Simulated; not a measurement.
# Er2Cs2Se6Zn2, r2SCAN: a self-consistent calculation at fixed positions

Program: an electronic-structure code (development build), plane waves with its own PAW datasets. The cell is a slab in vacuum. It was generated, and needn't be a real material.

## Input

Lengths are in Å, energies in eV and positions fractional. Keys for the starting density, mixing and convergence are left out.

```yaml
crystal:
  lattice:
    - [8.058886, 0.0, 0.0]
    - [0.312873, -10.884046, 0.0]
    - [0.0, 0.0, 11.373102]
  atoms:
    - { symbol: Er, position: [0.884487, 0.985585, 0.27357] }
    - { symbol: Er, position: [0.8727, 0.488652, 0.266112] }
    - { symbol: Cs, position: [0.39183, 0.739133, 0.203273] }
    - { symbol: Cs, position: [0.511194, 0.227338, 0.035489] }
    - { symbol: Se, position: [0.704714, 0.930863, 0.082213] }
    - { symbol: Se, position: [0.167627, 0.44517, 0.17923] }
    - { symbol: Se, position: [0.167313, 0.066023, 0.155877] }
    - { symbol: Se, position: [0.731303, 0.572186, 0.081349] }
    - { symbol: Se, position: [0.960439, 0.749107, 0.317545] }
    - { symbol: Se, position: [0.769461, 0.243115, 0.270556] }
    - { symbol: Zn, position: [0.908494, 0.77665, 0.113207] }
    - { symbol: Zn, position: [0.002848, 0.231132, 0.110268] }
kpoints:
  mp_grid: { grid: [3, 2, 1], shift: [0.5, 0.0, 0.0] }
magnetization:
  spin_polarized: false
scf:
  occupations: { method: fermi_dirac }
  lower_state_search: standard
hamiltonian:
  pseudopotentials: { kind: paw }
  xc: r2scan
basis:
  ecutwfc: 500
```

## Result

- Free energy: -75096.7045 eV per cell, -6258.0587 eV per atom (its zero depends on the PAW datasets)
- Energy extrapolated to zero smearing: -75096.2978 eV per cell
- Valence electrons: 182
- k-points at the start of the run: 4
- Spin: not polarised

Electrons near each atom are the smooth valence density's integral over a sphere (radii in Å: Er 1.40, Cs 1.40, Se 1.40, Zn 1.40). The spheres may overlap, only waves up to 11 Å⁻¹ are summed, and the values aren't ionic charges.

| Atom | Electrons |
|---|---|
| Er 1 | 19.97 |
| Er 2 | 20.02 |
| Cs 3 | 6.68 |
| Cs 4 | 6.69 |
| Se 5 | 15.08 |
| Se 6 | 14.96 |
| Se 7 | 15.08 |
| Se 8 | 15.04 |
| Se 9 | 15.13 |
| Se 10 | 15.06 |
| Zn 11 | 11.22 |
| Zn 12 | 11.10 |

Long-wave Fourier components of the smooth valence density, as its integral over the cell times exp(-iG·r), in electrons:

| h k l | d, Å | Re | Im |
|---|---|---|---|
| 0 0 1 | 11.373 | 57.1 | -139 |
| 0 1 0 | 10.884 | 4.11 | 2.26 |
| 1 0 0 | 8.056 | 62.3 | 51.8 |
| 0 1 1 | 7.863 | 5.16 | -4.72 |
| 0 1 -1 | 7.863 | 2.80 | -2.73 |
| 1 0 1 | 6.574 | 35.8 | -49.5 |
| 1 0 -1 | 6.574 | -36.8 | 68.5 |
| 1 1 0 | 6.566 | -11.7 | 5.52 |
| 1 -1 0 | 6.388 | 13.3 | -3.68 |
| 0 0 2 | 5.687 | -56.1 | -52.6 |
| 1 1 1 | 5.686 | -16.1 | -6.54 |
| 1 1 -1 | 5.686 | -21.6 | -10.7 |
| 1 -1 1 | 5.569 | 17.9 | 1.72 |
| 1 -1 -1 | 5.569 | 17.7 | 10.1 |

This state isn't known to be the ground state.
